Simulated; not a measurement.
# Bi2Cl8Cu2S2Si2H8C2, PBE: a self-consistent calculation at fixed positions

Program: an electronic-structure code (development build), plane waves with its own PAW datasets. The cell is a stack of two films. It was generated, and needn't be a real material.

## Input

Lengths are in Å, energies in eV and positions fractional. Keys for the starting density, mixing and convergence are left out.

```yaml
crystal:
  lattice:
    - [6.09147, 0.058453, 0.030424]
    - [-0.492613, -8.184155, 0.028526]
    - [0.046008, -0.034996, 9.383951]
  atoms:
    - { symbol: Bi, position: [0.040357, 0.490709, 0.089415] }
    - { symbol: Bi, position: [0.957735, 0.004631, 0.352015] }
    - { symbol: Cl, position: [0.136718, 0.186934, 0.064142] }
    - { symbol: Cl, position: [0.873209, 0.692075, 0.36632] }
    - { symbol: Cl, position: [0.861016, 0.30702, 0.38248] }
    - { symbol: Cl, position: [0.146704, 0.817396, 0.05534] }
    - { symbol: Cu, position: [0.494243, 0.253298, 0.210988] }
    - { symbol: Cu, position: [0.50803, 0.732472, 0.216225] }
    - { symbol: S, position: [0.387201, 0.500577, 0.24379] }
    - { symbol: S, position: [0.627686, 0.994587, 0.191409] }
    - { symbol: Cl, position: [0.52039, 0.633729, 0.641245] }
    - { symbol: Cl, position: [0.457825, 0.230627, 0.811619] }
    - { symbol: Cl, position: [0.120358, 0.846101, 0.565501] }
    - { symbol: Cl, position: [0.830178, 0.03181, 0.883415] }
    - { symbol: Si, position: [0.444148, 0.830402, 0.534483] }
    - { symbol: Si, position: [0.49874, 0.044037, 0.918243] }
    - { symbol: H, position: [0.554148, 0.962767, 0.584777] }
    - { symbol: H, position: [0.386262, 0.903605, 0.867851] }
    - { symbol: C, position: [0.990145, 0.553898, 0.877387] }
    - { symbol: C, position: [0.968406, 0.315617, 0.572607] }
    - { symbol: H, position: [0.902143, 0.449605, 0.843359] }
    - { symbol: H, position: [0.047954, 0.42867, 0.596729] }
    - { symbol: H, position: [0.952305, 0.65715, 0.820667] }
    - { symbol: H, position: [0.990579, 0.212659, 0.629367] }
    - { symbol: H, position: [0.157697, 0.53749, 0.877815] }
    - { symbol: H, position: [0.770939, 0.31514, 0.574564] }
kpoints:
  mp_grid: { grid: [3, 3, 2], shift: [0.5, 0.5, 0.5] }
magnetization:
  spin_polarized: false
scf:
  occupations: { method: fermi_dirac }
  lower_state_search: "off"
hamiltonian:
  pseudopotentials: { kind: paw }
  xc: pbe
basis:
  ecutwfc: 420
```

## Result

- Free energy: -50383.6722 eV per cell, -1937.8335 eV per atom (its zero depends on the PAW datasets)
- Energy extrapolated to zero smearing: -50383.5452 eV per cell
- Valence electrons: 160
- k-points at the start of the run: 9
- Spin: not polarised

Electrons near each atom are the smooth valence density's integral over a sphere (radii in Å: Bi 1.40, Cl 1.28, Cu 1.40, S 1.32, Si 1.40, H 0.66, C 1.06). The spheres may overlap, only waves up to 11 Å⁻¹ are summed, and the values aren't ionic charges.

| Atom | Electrons |
|---|---|
| Bi 1 | 12.91 |
| Bi 2 | 12.78 |
| Cl 3 | 6.25 |
| Cl 4 | 6.25 |
| Cl 5 | 6.33 |
| Cl 6 | 6.22 |
| Cu 7 | 18.47 |
| Cu 8 | 18.78 |
| S 9 | 5.61 |
| S 10 | 5.39 |
| Cl 11 | 6.34 |
| Cl 12 | 6.46 |
| Cl 13 | 6.42 |
| Cl 14 | 6.35 |
| Si 15 | 4.28 |
| Si 16 | 4.41 |
| H 17 | 0.82 |
| H 18 | 0.77 |
| C 19 | 4.70 |
| C 20 | 4.40 |
| H 21 | 0.95 |
| H 22 | 0.92 |
| H 23 | 0.92 |
| H 24 | 0.96 |
| H 25 | 0.96 |
| H 26 | 0.76 |

Long-wave Fourier components of the smooth valence density, as its integral over the cell times exp(-iG·r), in electrons:

| h k l | d, Å | Re | Im |
|---|---|---|---|
| 0 0 1 | 9.383 | 12.4 | -49.1 |
| 0 1 0 | 8.179 | 2.73 | 0.63 |
| 0 1 1 | 6.189 | -5.11 | -7.28 |
| 0 1 -1 | 6.142 | -7.34 | -9.02 |
| 1 0 0 | 6.077 | -3.61 | 0.91 |
| 1 0 1 | 5.125 | -2.93 | 3.37 |
| 1 0 -1 | 5.077 | -7.69 | -26.9 |
| 1 -1 0 | 5.049 | -4.03 | 7.99 |
| 1 1 0 | 4.723 | 2.16 | 5.00 |
| 0 0 2 | 4.692 | -23.8 | -12.3 |
| 1 -1 1 | 4.454 | -4.84 | -10.6 |
| 1 -1 -1 | 4.439 | -18.0 | 7.39 |
| 1 1 1 | 4.240 | -16.1 | 9.90 |
| 1 1 -1 | 4.198 | -22.2 | 16.5 |

This state isn't known to be the ground state.
